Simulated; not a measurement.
# P4B2Mg2, PBE: a self-consistent calculation at fixed positions

Program: an electronic-structure code (development build), plane waves with its own PAW datasets. The cell is a known structure type with other elements put in, at an estimated volume. It was generated, and needn't be a real material.

## Input

Lengths are in Å, energies in eV and positions fractional. Keys for the starting density, mixing and convergence are left out.

```yaml
crystal:
  lattice:
    - [0.0, 5.38844, 0.0]
    - [5.38844, 0.0, 0.0]
    - [2.69422, 2.69422, -4.748683]
  atoms:
    - { symbol: P, position: [0.6679, 0.125, 0.25] }
    - { symbol: P, position: [0.875, 0.9179, 0.75] }
    - { symbol: P, position: [0.0821, 0.625, 0.25] }
    - { symbol: P, position: [0.375, 0.3321, 0.75] }
    - { symbol: B, position: [0.0, 0.0, 0.0] }
    - { symbol: B, position: [0.75, 0.25, 0.5] }
    - { symbol: Mg, position: [0.25, 0.75, 0.5] }
    - { symbol: Mg, position: [0.5, 0.5, 0.0] }
kpoints:
  mp_grid: { grid: [4, 4, 4], shift: [0.0, 0.0, 0.0] }
magnetization:
  spin_polarized: false
scf:
  occupations: { method: fermi_dirac }
  lower_state_search: "off"
hamiltonian:
  pseudopotentials: { kind: paw }
  xc: pbe
basis:
  ecutwfc: 420
```

## Result

- Free energy: -7181.8937 eV per cell, -897.7367 eV per atom (its zero depends on the PAW datasets)
- Energy extrapolated to zero smearing: -7181.8152 eV per cell
- Valence electrons: 46
- k-points at the start of the run: 13
- Spin: not polarised

Electrons near each atom are the smooth valence density's integral over a sphere (radii in Å: P 1.39, B 1.15, Mg 1.40). The spheres may overlap, only waves up to 11 Å⁻¹ are summed, and the values aren't ionic charges.

| Atom | Electrons |
|---|---|
| P 1 | 4.62 |
| P 2 | 4.62 |
| P 3 | 4.62 |
| P 4 | 4.62 |
| B 5 | 2.72 |
| B 6 | 2.72 |
| Mg 7 | 9.40 |
| Mg 8 | 9.40 |

Long-wave Fourier components of the smooth valence density, as its integral over the cell times exp(-iG·r), in electrons:

| h k l | d, Å | Re | Im |
|---|---|---|---|
| 0 1 0 | 4.687 | -5.01 | 5.01 |
| 0 1 1 | 4.687 | -5.01 | -5.01 |
| 1 0 0 | 4.687 | -5.01 | -5.01 |
| 1 0 1 | 4.687 | -5.01 | 5.01 |
| 1 1 0 | 2.972 | 16.8 | 6.85 |
| 1 1 2 | 2.972 | 16.8 | -6.85 |
| 1 -1 1 | 2.972 | 16.8 | 6.85 |
| 1 -1 -1 | 2.972 | 16.8 | -6.85 |
| 0 1 2 | 2.730 | -6.29 | 6.29 |
| 0 1 -1 | 2.730 | -6.29 | -6.29 |
| 1 0 2 | 2.730 | -6.29 | -6.29 |
| 1 0 -1 | 2.730 | -6.29 | 6.29 |
| 0 2 1 | 2.694 | 10.5 | 0.00 |
| 2 0 1 | 2.694 | 10.5 | 0.00 |

This state isn't known to be the ground state.
